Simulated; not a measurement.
# ErSi2Ir2, r2SCAN: a self-consistent calculation at fixed positions

Program: an electronic-structure code (development build), plane waves with its own PAW datasets. The cell is a known structure type with other elements put in, at an estimated volume. It was generated, and needn't be a real material.

## Input

Lengths are in Å, energies in eV and positions fractional. Keys for the starting density, mixing and convergence are left out.

```yaml
crystal:
  lattice:
    - [0.0, 4.1701174, 0.0]
    - [4.1701174, 0.0, 0.0]
    - [2.08505921, 2.08505921, -4.87678885]
  atoms:
    - { symbol: Er, position: [0.0, 0.0, 0.0] }
    - { symbol: Si, position: [0.3726, 0.3726, 0.2548] }
    - { symbol: Si, position: [0.6274, 0.6274, 0.7452] }
    - { symbol: Ir, position: [0.75, 0.25, 0.5] }
    - { symbol: Ir, position: [0.25, 0.75, 0.5] }
kpoints:
  mp_grid: { grid: [5, 5, 4], shift: [0.5, 0.5, 0.5] }
magnetization:
  spin_polarized: false
scf:
  occupations: { method: fermi_dirac }
  lower_state_search: standard
hamiltonian:
  pseudopotentials: { kind: paw }
  xc: r2scan
basis:
  ecutwfc: 500
```

## Result

- Free energy: -37277.8244 eV per cell, -7455.5649 eV per atom (its zero depends on the PAW datasets)
- Energy extrapolated to zero smearing: -37277.6366 eV per cell
- Valence electrons: 64
- k-points at the start of the run: 50 (the crystal's symmetry wasn't imposed)
- Spin: not polarised

Electrons near each atom are the smooth valence density's integral over a sphere (radii in Å: Er 1.40, Si 1.40, Ir 1.40). The spheres may overlap, only waves up to 11 Å⁻¹ are summed, and the values aren't ionic charges.

| Atom | Electrons |
|---|---|
| Er 1 | 19.95 |
| Si 2 | 3.97 |
| Si 3 | 3.97 |
| Ir 4 | 16.25 |
| Ir 5 | 16.25 |

Long-wave Fourier components of the smooth valence density, as its integral over the cell times exp(-iG·r), in electrons:

| h k l | d, Å | Re | Im |
|---|---|---|---|
| 0 0 1 | 4.877 | -9.34 | 0.00 |
| 0 1 1 | 3.834 | 14.1 | 0.00 |
| 1 0 1 | 3.834 | 14.1 | 0.00 |
| 0 1 0 | 3.834 | 14.1 | 0.00 |
| 1 0 0 | 3.834 | 14.1 | 0.00 |
| 1 -1 0 | 2.949 | -3.29 | 0.00 |
| 1 1 1 | 2.949 | -3.29 | 0.00 |
| 0 1 2 | 2.564 | 13.9 | 0.00 |
| 1 0 2 | 2.564 | 13.9 | 0.00 |
| 0 1 -1 | 2.564 | 13.9 | 0.00 |
| 1 0 -1 | 2.564 | 13.9 | 0.00 |
| 1 1 2 | 2.523 | 29.1 | 0.00 |
| 1 -1 1 | 2.523 | 29.1 | 0.00 |
| 1 -1 -1 | 2.523 | 29.1 | 0.00 |

This state isn't known to be the ground state.
